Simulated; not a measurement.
# WCl6, PBE: a self-consistent calculation at fixed positions

Program: an electronic-structure code (development build), plane waves with its own PAW datasets. The cell matches entry 1537510 of the Crystallography Open Database, at 0.994 times its volume per atom.

## Input

Lengths are in Å, energies in eV and positions fractional. Keys for the starting density, mixing and convergence are left out.

```yaml
crystal:
  lattice:
    - [3.037881, 5.261762, 0.0]
    - [-3.037881, 5.261762, 0.0]
    - [-3.037881, 1.753917, 5.548824]
  atoms:
    - { symbol: W, position: [0.0, 0.0, 0.0] }
    - { symbol: Cl, position: [0.375, 0.84, 0.24] }
    - { symbol: Cl, position: [0.785, 0.135, 0.24] }
    - { symbol: Cl, position: [0.08, 0.545, 0.24] }
    - { symbol: Cl, position: [0.625, 0.16, 0.76] }
    - { symbol: Cl, position: [0.215, 0.865, 0.76] }
    - { symbol: Cl, position: [0.92, 0.455, 0.76] }
kpoints:
  mp_grid: { grid: [4, 4, 3], shift: [0.0, 0.5, 0.0] }
magnetization:
  spin_polarized: false
scf:
  occupations: { method: fermi_dirac }
  lower_state_search: "off"
hamiltonian:
  pseudopotentials: { kind: paw }
  xc: pbe
basis:
  ecutwfc: 420
```

## Result

- Free energy: -16867.3710 eV per cell, -2409.6244 eV per atom (its zero depends on the PAW datasets)
- Energy extrapolated to zero smearing: -16867.3709 eV per cell
- Valence electrons: 56
- k-points at the start of the run: 24
- Spin: not polarised

Electrons near each atom are the smooth valence density's integral over a sphere (radii in Å: W 1.40, Cl 1.28). The spheres may overlap, only waves up to 11 Å⁻¹ are summed, and the values aren't ionic charges.

| Atom | Electrons |
|---|---|
| W 1 | 12.89 |
| Cl 2 | 6.29 |
| Cl 3 | 6.29 |
| Cl 4 | 6.29 |
| Cl 5 | 6.29 |
| Cl 6 | 6.29 |
| Cl 7 | 6.29 |

Long-wave Fourier components of the smooth valence density, as its integral over the cell times exp(-iG·r), in electrons:

| h k l | d, Å | Re | Im |
|---|---|---|---|
| 0 0 1 | 5.549 | 13.3 | 0.00 |
| 0 1 1 | 5.017 | 14.8 | 0.00 |
| 1 0 0 | 5.017 | 14.8 | 0.00 |
| 1 1 0 | 5.017 | 14.8 | 0.00 |
| 0 1 0 | 4.448 | 12.3 | 0.00 |
| 1 0 -1 | 4.448 | 12.3 | 0.00 |
| 1 1 1 | 4.448 | 12.3 | 0.00 |
| 1 0 1 | 3.264 | 6.26 | 0.00 |
| 0 1 2 | 3.264 | 6.25 | 0.00 |
| 1 1 -1 | 3.264 | 6.26 | 0.00 |
| 1 -1 -1 | 3.038 | -2.62 | 0.00 |
| 1 2 1 | 3.038 | -2.62 | 0.00 |
| 2 1 0 | 3.038 | -2.62 | 0.00 |
| 0 1 -1 | 2.813 | 4.27 | 0.00 |

This state isn't known to be the ground state.
